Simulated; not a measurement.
# N2Rb4, HSE06: a self-consistent calculation at fixed positions

Program: an electronic-structure code (development build), plane waves with its own PAW datasets. The cell is a known structure type with other elements put in, at an estimated volume. It was generated, and needn't be a real material.

## Input

Lengths are in Å, energies in eV and positions fractional. Keys for the starting density, mixing and convergence are left out.

```yaml
crystal:
  lattice:
    - [0.0, 5.65132, 5.65132]
    - [5.65132, 0.0, 5.65132]
    - [5.65132, 5.65132, 0.0]
  atoms:
    - { symbol: "N", position: [0.0, 0.0, 0.0] }
    - { symbol: "N", position: [0.25, 0.25, 0.25] }
    - { symbol: Rb, position: [0.125, 0.125, 0.125] }
    - { symbol: Rb, position: [0.625, 0.125, 0.125] }
    - { symbol: Rb, position: [0.125, 0.125, 0.625] }
    - { symbol: Rb, position: [0.125, 0.625, 0.125] }
kpoints:
  mp_grid: { grid: [2, 2, 2], shift: [0, 0, 0] }
magnetization:
  spin_polarized: false
scf:
  occupations: { method: methfessel_paxton, width: 0.0315 }
hamiltonian:
  pseudopotentials: { kind: paw }
  xc: hse06
basis:
  ecutwfc: 420
```

## Result

The hybrid ran on the mesh above. Its free energy and density were then corrected to a 3×3×3 mesh, by adding the change that a PBE run showed between the two meshes.

- Free energy: -13838.1598 eV per cell, -2306.3600 eV per atom (its zero depends on the PAW datasets)
- Valence electrons: 46
- k-points at the start of the run: 3
- Spin: not polarised

Electrons near each atom are the smooth valence density's integral over a sphere (radii in Å: N 1.02, Rb 1.40). The spheres may overlap, only waves up to 11 Å⁻¹ are summed, and the values aren't ionic charges.

| Atom | Electrons |
|---|---|
| N 1 | 4.57 |
| N 2 | 4.57 |
| Rb 3 | 7.59 |
| Rb 4 | 7.59 |
| Rb 5 | 7.59 |
| Rb 6 | 7.59 |

Long-wave Fourier components of the smooth valence density, as its integral over the cell times exp(-iG·r), in electrons:

| h k l | d, Å | Re | Im |
|---|---|---|---|
| 0 1 0 | 6.526 | 15.5 | -15.5 |
| 1 0 0 | 6.526 | 15.5 | -15.5 |
| 0 0 1 | 6.526 | 15.5 | -15.5 |
| 1 1 1 | 6.526 | 15.5 | 15.5 |
| 1 -1 0 | 3.996 | 8.85 | 0.00 |
| 0 1 -1 | 3.996 | 8.85 | 0.00 |
| 1 0 -1 | 3.996 | 8.85 | 0.00 |
| 1 2 1 | 3.996 | 8.85 | 0.00 |
| 2 1 1 | 3.996 | 8.85 | 0.00 |
| 1 1 2 | 3.996 | 8.85 | 0.00 |
| 0 1 2 | 3.408 | -2.96 | -2.96 |
| 0 2 1 | 3.408 | -2.96 | -2.96 |
| 1 0 2 | 3.408 | -2.96 | -2.96 |
| 1 1 -1 | 3.408 | -2.96 | 2.96 |

This state isn't known to be the ground state.
